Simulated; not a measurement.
# LuSe, LDA with spin-orbit coupling: a self-consistent calculation at fixed positions

Program: an electronic-structure code (development build), plane waves with its own PAW datasets. The cell is a known structure type with other elements put in, at an estimated volume. It was generated, and needn't be a real material.

## Input

Lengths are in Å, energies in eV and positions fractional. Keys for the starting density, mixing and convergence are left out.

```yaml
crystal:
  lattice:
    - [0.0, 2.625623, 2.625623]
    - [2.625623, 0.0, 2.625623]
    - [2.625623, 2.625623, 0.0]
  atoms:
    - { symbol: Lu, position: [0.0, 0.0, 0.0] }
    - { symbol: Se, position: [0.5, 0.5, 0.5] }
kpoints:
  mp_grid: { grid: [6, 6, 6], shift: [0.0, 0.0, 0.0] }
magnetization:
  noncollinear: true
  spin_orbit: true
scf:
  occupations: { method: fermi_dirac }
hamiltonian:
  pseudopotentials: { kind: paw_fr }
  xc: lda
basis:
  ecutwfc: 420
```

## Result

- Free energy: -19895.9146 eV per cell, -9947.9573 eV per atom (its zero depends on the PAW datasets)
- Energy extrapolated to zero smearing: -19895.9045 eV per cell
- Valence electrons: 41
- k-points at the start of the run: 16
- Spin: spinor wavefunctions, with every site's spin moment under 0.01 μB

Electrons near each atom are the smooth valence density's integral over a sphere (radii in Å: Lu 1.40, Se 1.40). The spheres may overlap, only waves up to 11 Å⁻¹ are summed, and the values aren't ionic charges.

| Atom | Electrons |
|---|---|
| Lu 1 | 23.39 |
| Se 2 | 15.65 |

Long-wave Fourier components of the smooth valence density, as its integral over the cell times exp(-iG·r), in electrons:

| h k l | d, Å | Re | Im |
|---|---|---|---|
| 0 1 0 | 3.032 | 6.33 | 0.00 |
| 1 0 0 | 3.032 | 6.33 | 0.00 |
| 1 1 1 | 3.032 | 6.33 | 0.00 |
| 0 0 1 | 3.032 | 6.33 | 0.00 |
| 1 1 0 | 2.626 | 25.7 | 0.00 |
| 0 1 1 | 2.626 | 25.7 | 0.00 |
| 1 0 1 | 2.626 | 25.7 | 0.00 |
| 1 2 1 | 1.857 | 18.7 | 0.00 |
| 1 -1 0 | 1.857 | 18.7 | 0.00 |
| 2 1 1 | 1.857 | 18.7 | 0.00 |
| 0 1 -1 | 1.857 | 18.7 | 0.00 |
| 1 0 -1 | 1.857 | 18.7 | 0.00 |
| 1 1 2 | 1.857 | 18.7 | 0.00 |
| 0 2 1 | 1.583 | 3.35 | 0.00 |

This state isn't known to be the ground state.
